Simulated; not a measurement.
# B16N15C, PBE: a self-consistent calculation at fixed positions

Program: an electronic-structure code (development build), plane waves with its own PAW datasets. The cell is a crystal's, with a point defect. It was generated, and needn't be a real material.

## Input

Lengths are in Å, energies in eV and positions fractional. Keys for the starting density, mixing and convergence are left out.

```yaml
crystal:
  lattice:
    - [-3.6000369, 3.6000369, 3.6000369]
    - [3.6000369, -3.6000369, 3.6000369]
    - [3.6000369, 3.6000369, -3.6000369]
  atoms:
    - { symbol: B, position: [0.0, 0.0, 0.0] }
    - { symbol: B, position: [0.0, 0.25, 0.75] }
    - { symbol: B, position: [0.0, 0.5, 0.5] }
    - { symbol: B, position: [0.0, 0.75, 0.25] }
    - { symbol: B, position: [0.25, 0.0, 0.75] }
    - { symbol: B, position: [0.25, 0.25, 0.5] }
    - { symbol: B, position: [0.25, 0.5, 0.25] }
    - { symbol: B, position: [0.25, 0.75, 0.0] }
    - { symbol: B, position: [0.5, 0.0, 0.5] }
    - { symbol: B, position: [0.5, 0.25, 0.25] }
    - { symbol: B, position: [0.5, 0.5, 0.0] }
    - { symbol: B, position: [0.5, 0.75, 0.75] }
    - { symbol: B, position: [0.75, 0.0, 0.25] }
    - { symbol: B, position: [0.75, 0.25, 0.0] }
    - { symbol: B, position: [0.75, 0.5, 0.75] }
    - { symbol: B, position: [0.75, 0.75, 0.5] }
    - { symbol: "N", position: [0.25, 0.25, 0.25] }
    - { symbol: "N", position: [0.25, 0.5, 0.0] }
    - { symbol: "N", position: [0.25, 0.75, 0.75] }
    - { symbol: "N", position: [0.25, 0.0, 0.5] }
    - { symbol: "N", position: [0.5, 0.25, 0.0] }
    - { symbol: "N", position: [0.5, 0.5, 0.75] }
    - { symbol: "N", position: [0.5, 0.75, 0.5] }
    - { symbol: "N", position: [0.5, 0.0, 0.25] }
    - { symbol: "N", position: [0.75, 0.25, 0.75] }
    - { symbol: "N", position: [0.75, 0.5, 0.5] }
    - { symbol: "N", position: [0.75, 0.75, 0.25] }
    - { symbol: "N", position: [0.75, 0.0, 0.0] }
    - { symbol: "N", position: [0.0, 0.25, 0.5] }
    - { symbol: "N", position: [0.0, 0.5, 0.25] }
    - { symbol: "N", position: [0.0, 0.75, 0.0] }
    - { symbol: C, position: [0.0, 0.0, 0.75], spin: 1.0 }
kpoints:
  mp_grid: { grid: [4, 4, 4], shift: [0.5, 0.5, 0.5] }
magnetization:
  spin_polarized: true
scf:
  occupations: { method: fermi_dirac, width: 0.0772 }
hamiltonian:
  pseudopotentials: { kind: paw }
  xc: pbe
basis:
  ecutwfc: 420
```

## Result

- Free energy: -8538.8376 eV per cell, -266.8387 eV per atom (its zero depends on the PAW datasets)
- Energy extrapolated to zero smearing: -8538.7822 eV per cell
- Valence electrons: 127
- k-points at the start of the run: 6
- Spin: collinear, with every site's spin moment under 0.01 μB

Electrons near each atom are the smooth valence density's integral over a sphere (radii in Å: B 1.15, N 1.02, C 1.06). The spheres may overlap, only waves up to 11 Å⁻¹ are summed, and the values aren't ionic charges.

| Atom | Electrons |
|---|---|
| B 1 | 4.34 |
| B 2 | 4.34 |
| B 3 | 4.34 |
| B 4 | 4.34 |
| B 5 | 4.34 |
| B 6 | 4.34 |
| B 7 | 4.34 |
| B 8 | 4.34 |
| B 9 | 4.34 |
| B 10 | 4.34 |
| B 11 | 4.34 |
| B 12 | 4.34 |
| B 13 | 4.34 |
| B 14 | 4.34 |
| B 15 | 4.34 |
| B 16 | 4.34 |
| N 17 | 5.50 |
| N 18 | 5.50 |
| N 19 | 5.50 |
| N 20 | 5.50 |
| N 21 | 5.50 |
| N 22 | 5.51 |
| N 23 | 5.50 |
| N 24 | 5.51 |
| N 25 | 5.50 |
| N 26 | 5.50 |
| N 27 | 5.50 |
| N 28 | 5.50 |
| N 29 | 5.50 |
| N 30 | 5.51 |
| N 31 | 5.50 |
| C 32 | 4.69 |

Long-wave Fourier components of the smooth valence density, as its integral over the cell times exp(-iG·r), in electrons:

| h k l | d, Å | Re | Im |
|---|---|---|---|
| 0 0 1 | 5.091 | 0.00 | -0.86 |
| 0 1 0 | 5.091 | -0.86 | 0.00 |
| 0 1 -1 | 5.091 | 0.00 | 0.86 |
| 1 0 0 | 5.091 | -0.86 | 0.00 |
| 1 0 -1 | 5.091 | 0.00 | 0.86 |
| 1 -1 0 | 5.091 | -0.86 | 0.00 |
| 1 1 -1 | 3.600 | 0.00 | 0.85 |
| 1 -1 1 | 3.600 | 0.00 | -0.85 |
| 1 -1 -1 | 3.600 | 0.00 | 0.85 |
| 0 1 1 | 2.939 | 0.03 | -0.85 |
| 0 1 -2 | 2.939 | 0.85 | 0.03 |
| 0 2 -1 | 2.939 | 0.03 | 0.85 |
| 1 0 1 | 2.939 | 0.03 | -0.85 |
| 1 0 -2 | 2.939 | 0.85 | 0.03 |

This state isn't known to be the ground state.
